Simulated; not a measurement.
# I4Te4, r2SCAN: a self-consistent calculation at fixed positions

Program: an electronic-structure code (development build), plane waves with its own PAW datasets. The cell is strained, with displaced atoms. It was generated, and needn't be a real material.

## Input

Lengths are in Å, energies in eV and positions fractional. Keys for the starting density, mixing and convergence are left out.

```yaml
crystal:
  lattice:
    - [-0.033667, 4.191904, 0.017041]
    - [7.823536, -2.157873, -0.175746]
    - [-0.105175, 2.059799, -9.34181]
  atoms:
    - { symbol: I, position: [0.656624, 0.132177, 0.814738] }
    - { symbol: I, position: [0.356574, 0.879308, 0.183907] }
    - { symbol: Te, position: [0.920814, 0.69244, 0.842999] }
    - { symbol: Te, position: [0.045759, 0.30092, 0.181748] }
    - { symbol: I, position: [0.119539, 0.774366, 0.548793] }
    - { symbol: I, position: [0.897202, 0.218486, 0.445387] }
    - { symbol: Te, position: [0.272773, 0.40746, 0.812439] }
    - { symbol: Te, position: [0.669953, 0.548551, 0.172156] }
kpoints:
  mp_grid: { grid: [5, 3, 2], shift: [0.0, 0.0, 0.0] }
magnetization:
  spin_polarized: false
scf:
  occupations: { method: fermi_dirac }
  lower_state_search: "off"
hamiltonian:
  pseudopotentials: { kind: paw }
  xc: r2scan
basis:
  ecutwfc: 500
```

## Result

- Free energy: -58091.4662 eV per cell, -7261.4333 eV per atom (its zero depends on the PAW datasets)
- Energy extrapolated to zero smearing: -58091.4617 eV per cell
- Valence electrons: 132
- k-points at the start of the run: 16
- Spin: not polarised

Electrons near each atom are the smooth valence density's integral over a sphere (radii in Å: I 1.40, Te 1.40). The spheres may overlap, only waves up to 11 Å⁻¹ are summed, and the values aren't ionic charges.

| Atom | Electrons |
|---|---|
| I 1 | 15.06 |
| I 2 | 15.03 |
| Te 3 | 13.92 |
| Te 4 | 14.07 |
| I 5 | 15.03 |
| I 6 | 15.12 |
| Te 7 | 13.92 |
| Te 8 | 13.96 |

Long-wave Fourier components of the smooth valence density, as its integral over the cell times exp(-iG·r), in electrons:

| h k l | d, Å | Re | Im |
|---|---|---|---|
| 0 0 1 | 9.350 | 9.58 | -0.99 |
| 0 1 0 | 7.807 | -8.42 | -4.31 |
| 0 1 1 | 6.028 | -13.3 | -0.05 |
| 0 1 -1 | 5.958 | -9.64 | 0.39 |
| 0 0 2 | 4.675 | -25.2 | 1.10 |
| 0 1 2 | 4.032 | 25.4 | 7.66 |
| 0 1 -2 | 3.990 | -8.60 | 5.45 |
| 1 -1 0 | 3.980 | -19.6 | 1.80 |
| 1 -1 1 | 3.963 | 17.6 | -1.61 |
| 1 0 0 | 3.945 | 17.9 | 0.49 |
| 1 0 1 | 3.938 | -18.1 | 5.10 |
| 0 2 0 | 3.904 | -26.8 | 2.26 |
| 0 2 1 | 3.618 | 34.1 | -3.39 |
| 0 2 -1 | 3.587 | 2.27 | 4.62 |

This state isn't known to be the ground state.
